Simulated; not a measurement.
# Zr2Na6O8, a composed functional: a self-consistent calculation at fixed positions

Program: an electronic-structure code (development build), plane waves with its own PAW datasets. The cell is a known structure type with other elements put in, at an estimated volume. It was generated, and needn't be a real material.

## Input

Lengths are in Å, energies in eV and positions fractional. Keys for the starting density, mixing and convergence are left out.

```yaml
crystal:
  lattice:
    - [0.0, 4.66368, 3.219637]
    - [0.0, -4.66368, 3.219637]
    - [6.439361, 0.0, -3.219637]
  atoms:
    - { symbol: Zr, position: [0.1315, 0.1315, 0.263] }
    - { symbol: Zr, position: [0.8685, 0.8685, 0.737] }
    - { symbol: Na, position: [0.614, 0.614, 0.228] }
    - { symbol: Na, position: [0.386, 0.386, 0.772] }
    - { symbol: Na, position: [0.5, 0.0, 0.0] }
    - { symbol: Na, position: [0.0, 0.5, 0.0] }
    - { symbol: Na, position: [0.75, 0.25, 0.5] }
    - { symbol: Na, position: [0.25, 0.75, 0.5] }
    - { symbol: O, position: [0.75, 0.75, 0.0] }
    - { symbol: O, position: [0.25, 0.25, 0.0] }
    - { symbol: O, position: [0.5, 0.5, 0.5] }
    - { symbol: O, position: [0.0, 0.0, 0.5] }
    - { symbol: O, position: [0.3869, 0.9157, 0.3026] }
    - { symbol: O, position: [0.6131, 0.0843, 0.6974] }
    - { symbol: O, position: [0.9157, 0.3869, 0.3026] }
    - { symbol: O, position: [0.0843, 0.6131, 0.6974] }
kpoints:
  mp_grid: { grid: [4, 4, 3], shift: [0.0, 0.0, 0.0] }
magnetization:
  spin_polarized: false
scf:
  occupations: { method: fermi_dirac }
  lower_state_search: "off"
hamiltonian:
  pseudopotentials: { kind: paw }
  xc: { exchange: rpbe, correlation: none }
basis:
  ecutwfc: 420
```

## Result

- Free energy: -21643.2722 eV per cell, -1352.7045 eV per atom (its zero depends on the PAW datasets)
- Energy extrapolated to zero smearing: -21643.0713 eV per cell
- Valence electrons: 126
- k-points at the start of the run: 17
- Spin: not polarised

Electrons near each atom are the smooth valence density's integral over a sphere (radii in Å: Zr 1.40, Na 1.40, O 0.95). The spheres may overlap, only waves up to 11 Å⁻¹ are summed, and the values aren't ionic charges.

| Atom | Electrons |
|---|---|
| Zr 1 | 9.92 |
| Zr 2 | 9.92 |
| Na 3 | 8.62 |
| Na 4 | 8.62 |
| Na 5 | 8.45 |
| Na 6 | 8.45 |
| Na 7 | 9.18 |
| Na 8 | 9.18 |
| O 9 | 5.67 |
| O 10 | 5.67 |
| O 11 | 5.68 |
| O 12 | 5.68 |
| O 13 | 5.59 |
| O 14 | 5.59 |
| O 15 | 5.59 |
| O 16 | 5.59 |

Long-wave Fourier components of the smooth valence density, as its integral over the cell times exp(-iG·r), in electrons:

| h k l | d, Å | Re | Im |
|---|---|---|---|
| 0 0 1 | 6.439 | -6.95 | 0.00 |
| 0 1 0 | 4.901 | 1.09 | 0.00 |
| 0 1 -1 | 4.901 | 1.09 | 0.00 |
| 1 0 0 | 4.901 | 1.09 | 0.00 |
| 1 0 -1 | 4.901 | 1.09 | 0.00 |
| 1 -1 0 | 4.664 | 1.72 | 0.00 |
| 1 -1 1 | 3.777 | 7.51 | 0.00 |
| 1 -1 -1 | 3.777 | 7.51 | 0.00 |
| 0 1 1 | 3.336 | -4.26 | 0.00 |
| 0 1 -2 | 3.336 | -4.26 | 0.00 |
| 1 0 1 | 3.336 | -4.26 | 0.00 |
| 1 0 -2 | 3.336 | -4.26 | 0.00 |
| 0 0 2 | 3.220 | 5.90 | 0.00 |
| 1 1 -1 | 3.220 | -1.45 | 0.00 |

This state isn't known to be the ground state.
